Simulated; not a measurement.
# Zn2S2O8, PBE: a self-consistent calculation at fixed positions

Program: an electronic-structure code (development build), plane waves with its own PAW datasets. The cell is disordered. It was generated, and needn't be a real material.

## Input

Lengths are in Å, energies in eV and positions fractional. Keys for the starting density, mixing and convergence are left out.

```yaml
crystal:
  lattice:
    - [4.273904, 0.023099, -0.187765]
    - [-1.201079, 5.625471, 0.375763]
    - [-0.246854, 0.033282, 5.748799]
  atoms:
    - { symbol: Zn, position: [0.527679, 0.877032, 0.240305] }
    - { symbol: Zn, position: [0.761471, 0.408569, 0.776429] }
    - { symbol: S, position: [0.124484, 0.145588, 0.040646] }
    - { symbol: S, position: [0.313022, 0.437854, 0.425479] }
    - { symbol: O, position: [0.83964, 0.18686, 0.458978] }
    - { symbol: O, position: [0.400029, 0.073801, 0.564522] }
    - { symbol: O, position: [0.698819, 0.405314, 0.188164] }
    - { symbol: O, position: [0.245279, 0.857175, 0.833859] }
    - { symbol: O, position: [0.718951, 0.877169, 0.865325] }
    - { symbol: O, position: [0.911991, 0.865093, 0.571389] }
    - { symbol: O, position: [0.312762, 0.530962, 0.91611] }
    - { symbol: O, position: [0.985001, 0.694255, 0.304127] }
kpoints:
  mp_grid: { grid: [4, 3, 3], shift: [0.5, 0.0, 0.0] }
magnetization:
  spin_polarized: false
scf:
  occupations: { method: fermi_dirac }
  lower_state_search: "off"
hamiltonian:
  pseudopotentials: { kind: paw }
  xc: pbe
basis:
  ecutwfc: 420
```

## Result

- Free energy: -12950.1660 eV per cell, -1079.1805 eV per atom (its zero depends on the PAW datasets)
- Energy extrapolated to zero smearing: -12950.0382 eV per cell
- Valence electrons: 84
- k-points at the start of the run: 18
- Spin: not polarised

Electrons near each atom are the smooth valence density's integral over a sphere (radii in Å: Zn 1.40, S 1.32, O 0.95). The spheres may overlap, only waves up to 11 Å⁻¹ are summed, and the values aren't ionic charges.

| Atom | Electrons |
|---|---|
| Zn 1 | 10.84 |
| Zn 2 | 10.75 |
| S 3 | 4.91 |
| S 4 | 4.90 |
| O 5 | 5.28 |
| O 6 | 5.28 |
| O 7 | 5.27 |
| O 8 | 5.22 |
| O 9 | 5.28 |
| O 10 | 5.23 |
| O 11 | 5.31 |
| O 12 | 5.30 |

Long-wave Fourier components of the smooth valence density, as its integral over the cell times exp(-iG·r), in electrons:

| h k l | d, Å | Re | Im |
|---|---|---|---|
| 0 0 1 | 5.721 | -1.08 | 1.07 |
| 0 1 0 | 5.630 | 3.38 | 4.04 |
| 1 0 0 | 4.176 | -4.06 | 9.62 |
| 0 1 1 | 4.146 | -2.18 | 0.87 |
| 0 1 -1 | 3.891 | -9.99 | 6.33 |
| 1 -1 0 | 3.730 | -8.22 | -2.43 |
| 1 0 -1 | 3.495 | -3.13 | -7.38 |
| 1 -1 -1 | 3.289 | -6.22 | 2.35 |
| 1 0 1 | 3.263 | -4.67 | 1.40 |
| 1 1 0 | 3.072 | 1.37 | -4.48 |
| 1 -1 1 | 2.983 | 7.55 | 5.43 |
| 0 0 2 | 2.861 | -10.1 | 9.14 |
| 0 2 0 | 2.815 | 4.99 | 20.2 |
| 1 1 -1 | 2.728 | 1.36 | -14.4 |

This state isn't known to be the ground state.
